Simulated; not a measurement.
# Sn2LaNi2, r2SCAN: a self-consistent calculation at fixed positions

Program: an electronic-structure code (development build), plane waves with its own PAW datasets. The cell is strained, with displaced atoms. It was generated, and needn't be a real material.

## Input

Lengths are in Å, energies in eV and positions fractional. Keys for the starting density, mixing and convergence are left out.

```yaml
crystal:
  lattice:
    - [-0.010193, 4.595972, -0.004781]
    - [4.592288, -0.010193, 0.013037]
    - [2.276158, 2.29835, -5.236474]
  atoms:
    - { symbol: Sn, position: [0.346893, 0.457291, 0.252406] }
    - { symbol: Sn, position: [0.545854, 0.619272, 0.738772] }
    - { symbol: La, position: [0.995614, 0.976362, 0.01666] }
    - { symbol: Ni, position: [0.751623, 0.226624, 0.465713] }
    - { symbol: Ni, position: [0.276525, 0.754008, 0.480349] }
kpoints:
  mp_grid: { grid: [4, 4, 4], shift: [0.0, 0.0, 0.5] }
magnetization:
  spin_polarized: false
scf:
  occupations: { method: fermi_dirac }
  lower_state_search: "off"
hamiltonian:
  pseudopotentials: { kind: paw }
  xc: r2scan
basis:
  ecutwfc: 500
```

## Result

- Free energy: -30033.5141 eV per cell, -6006.7028 eV per atom (its zero depends on the PAW datasets)
- Energy extrapolated to zero smearing: -30033.4548 eV per cell
- Valence electrons: 75
- k-points at the start of the run: 32
- Spin: not polarised

Electrons near each atom are the smooth valence density's integral over a sphere (radii in Å: Sn 1.40, La 1.40, Ni 1.38). The spheres may overlap, only waves up to 11 Å⁻¹ are summed, and the values aren't ionic charges.

| Atom | Electrons |
|---|---|
| Sn 1 | 12.57 |
| Sn 2 | 12.48 |
| La 3 | 8.14 |
| Ni 4 | 17.48 |
| Ni 5 | 17.81 |

Long-wave Fourier components of the smooth valence density, as the integral over the cell of the density times exp(-iG·r), in electrons:

| h k l | d, Å | Re | Im |
|---|---|---|---|
| 0 0 1 | 5.240 | -25.7 | -6.35 |
| 0 1 0 | 4.215 | -8.77 | 5.42 |
| 1 0 1 | 4.212 | -0.59 | -4.25 |
| 1 0 0 | 4.206 | -12.1 | -5.18 |
| 0 1 1 | 4.197 | -6.87 | 1.29 |
| 1 -1 0 | 3.256 | -9.14 | 13.2 |
| 1 1 1 | 3.241 | -7.69 | -1.70 |
| 0 1 -1 | 2.788 | 9.97 | -1.16 |
| 1 0 2 | 2.784 | 11.1 | 3.25 |
| 1 0 -1 | 2.779 | 13.2 | 3.12 |
| 0 1 2 | 2.773 | 21.3 | -0.94 |
| 1 -1 1 | 2.772 | 30.5 | 0.34 |
| 1 1 0 | 2.760 | 35.5 | 0.49 |
| 1 -1 -1 | 2.759 | 26.1 | -9.58 |

This state isn't known to be the ground state. Spin polarisation was switched off, and a magnetic state may lie much lower.
